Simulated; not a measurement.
# Se2Si2Ag2, r2SCAN: a self-consistent calculation at fixed positions

Program: an electronic-structure code (development build), plane waves with its own PAW datasets. The cell is a known structure type with other elements put in, at an estimated volume. It was generated, and needn't be a real material.

## Input

Lengths are in Å, energies in eV and positions fractional. Keys for the starting density, mixing and convergence are left out.

```yaml
crystal:
  lattice:
    - [3.748285, 0.0, 0.0]
    - [0.0, 3.748285, 0.0]
    - [0.0, 0.0, 8.24384]
  atoms:
    - { symbol: Se, position: [0.0, 0.0, 0.0] }
    - { symbol: Se, position: [0.5, 0.5, 0.0] }
    - { symbol: Si, position: [0.0, 0.5, 0.635] }
    - { symbol: Si, position: [0.5, 0.0, 0.365] }
    - { symbol: Ag, position: [0.0, 0.5, 0.284] }
    - { symbol: Ag, position: [0.5, 0.0, 0.716] }
kpoints:
  mp_grid: { grid: [5, 5, 3], shift: [0.0, 0.0, 0.0] }
magnetization:
  spin_polarized: false
scf:
  occupations: { method: fermi_dirac }
  lower_state_search: "off"
hamiltonian:
  pseudopotentials: { kind: paw }
  xc: r2scan
basis:
  ecutwfc: 500
```

## Result

- Free energy: -27438.3377 eV per cell, -4573.0563 eV per atom (its zero depends on the PAW datasets)
- Energy extrapolated to zero smearing: -27438.2876 eV per cell
- Valence electrons: 78
- k-points at the start of the run: 12
- Spin: not polarised

Electrons near each atom are the smooth valence density's integral over a sphere (radii in Å: Se 1.40, Si 1.40, Ag 1.40). The spheres may overlap, only waves up to 11 Å⁻¹ are summed, and the values aren't ionic charges.

| Atom | Electrons |
|---|---|
| Se 1 | 15.05 |
| Se 2 | 15.05 |
| Si 3 | 2.87 |
| Si 4 | 2.87 |
| Ag 5 | 18.08 |
| Ag 6 | 18.08 |

Long-wave Fourier components of the smooth valence density, as its integral over the cell times exp(-iG·r), in electrons:

| h k l | d, Å | Re | Im |
|---|---|---|---|
| 0 0 1 | 8.244 | 18.0 | 0.00 |
| 0 0 2 | 4.122 | -2.44 | 0.00 |
| 0 1 1 | 3.412 | 0.00 | 24.7 |
| 0 1 -1 | 3.412 | 0.00 | -24.7 |
| 1 0 1 | 3.412 | 0.00 | -24.7 |
| 1 0 -1 | 3.412 | 0.00 | 24.7 |
| 0 1 2 | 2.773 | 0.00 | -8.47 |
| 0 1 -2 | 2.773 | 0.00 | 8.47 |
| 1 0 2 | 2.773 | 0.00 | 8.47 |
| 1 0 -2 | 2.773 | 0.00 | -8.47 |
| 0 0 3 | 2.748 | 35.8 | 0.00 |
| 1 1 0 | 2.650 | -3.99 | 0.00 |
| 1 -1 0 | 2.650 | -3.99 | 0.00 |
| 1 1 1 | 2.523 | 24.5 | 0.00 |

This state isn't known to be the ground state.
